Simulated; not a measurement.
# Rh4Sr2B4, PBE: a self-consistent calculation at fixed positions

Program: an electronic-structure code (development build), plane waves with its own PAW datasets. The cell is strained, with displaced atoms. It was generated, and needn't be a real material.

## Input

Lengths are in Å, energies in eV and positions fractional. Keys for the starting density, mixing and convergence are left out.

```yaml
crystal:
  lattice:
    - [0.145321, 4.766703, 3.096275]
    - [-0.053666, -4.639093, 2.896007]
    - [5.364598, 0.049164, -2.91448]
  atoms:
    - { symbol: Rh, position: [0.330146, 0.32203, 0.682411] }
    - { symbol: Rh, position: [0.599394, 0.599021, 0.238895] }
    - { symbol: Rh, position: [0.383694, 0.895645, 0.784705] }
    - { symbol: Rh, position: [0.138659, 0.62838, 0.231374] }
    - { symbol: Sr, position: [0.01511, 0.97492, 0.012922] }
    - { symbol: Sr, position: [0.756322, 0.233179, 0.490684] }
    - { symbol: B, position: [0.352241, 0.735777, 0.00587] }
    - { symbol: B, position: [0.648423, 0.302929, 0.001407] }
    - { symbol: B, position: [0.4176, 0.545999, 0.505564] }
    - { symbol: B, position: [0.03961, 0.908304, 0.466293] }
kpoints:
  mp_grid: { grid: [4, 4, 4], shift: [0.0, 0.5, 0.5] }
magnetization:
  spin_polarized: false
scf:
  occupations: { method: cold, width: 0.0278 }
  lower_state_search: "off"
hamiltonian:
  pseudopotentials: { kind: paw }
  xc: pbe
basis:
  ecutwfc: 420
```

## Result

- Free energy: -33326.7388 eV per cell, -3332.6739 eV per atom (its zero depends on the PAW datasets)
- Energy extrapolated to zero smearing: -33326.7386 eV per cell
- Valence electrons: 100
- k-points at the start of the run: 32
- Spin: not polarised

Electrons near each atom are the smooth valence density's integral over a sphere (radii in Å: Rh 1.40, Sr 1.40, B 1.15). The spheres may overlap, only waves up to 11 Å⁻¹ are summed, and the values aren't ionic charges.

| Atom | Electrons |
|---|---|
| Rh 1 | 16.81 |
| Rh 2 | 16.64 |
| Rh 3 | 16.92 |
| Rh 4 | 16.52 |
| Sr 5 | 8.18 |
| Sr 6 | 8.15 |
| B 7 | 3.30 |
| B 8 | 3.06 |
| B 9 | 3.17 |
| B 10 | 2.99 |

Long-wave Fourier components of the smooth valence density, as its integral over the cell times exp(-iG·r), in electrons:

| h k l | d, Å | Re | Im |
|---|---|---|---|
| 0 0 1 | 5.405 | -0.09 | -3.13 |
| 1 0 0 | 4.735 | -14.6 | -19.4 |
| 1 -1 0 | 4.697 | 0.05 | -2.00 |
| 1 0 -1 | 4.563 | -13.2 | 11.2 |
| 0 1 0 | 4.509 | -9.45 | 10.1 |
| 0 1 -1 | 4.501 | -12.5 | -9.83 |
| 1 -1 1 | 3.620 | -0.25 | -3.51 |
| 1 -1 -1 | 3.475 | -3.87 | -1.15 |
| 1 0 1 | 3.020 | 17.2 | -13.7 |
| 1 1 -1 | 2.993 | -0.48 | 6.57 |
| 0 1 1 | 2.918 | 21.8 | 29.7 |
| 0 1 -2 | 2.911 | 21.7 | -25.4 |
| 1 0 -2 | 2.888 | 20.6 | 17.0 |
| 2 -1 0 | 2.766 | -6.53 | 5.23 |

This state isn't known to be the ground state.
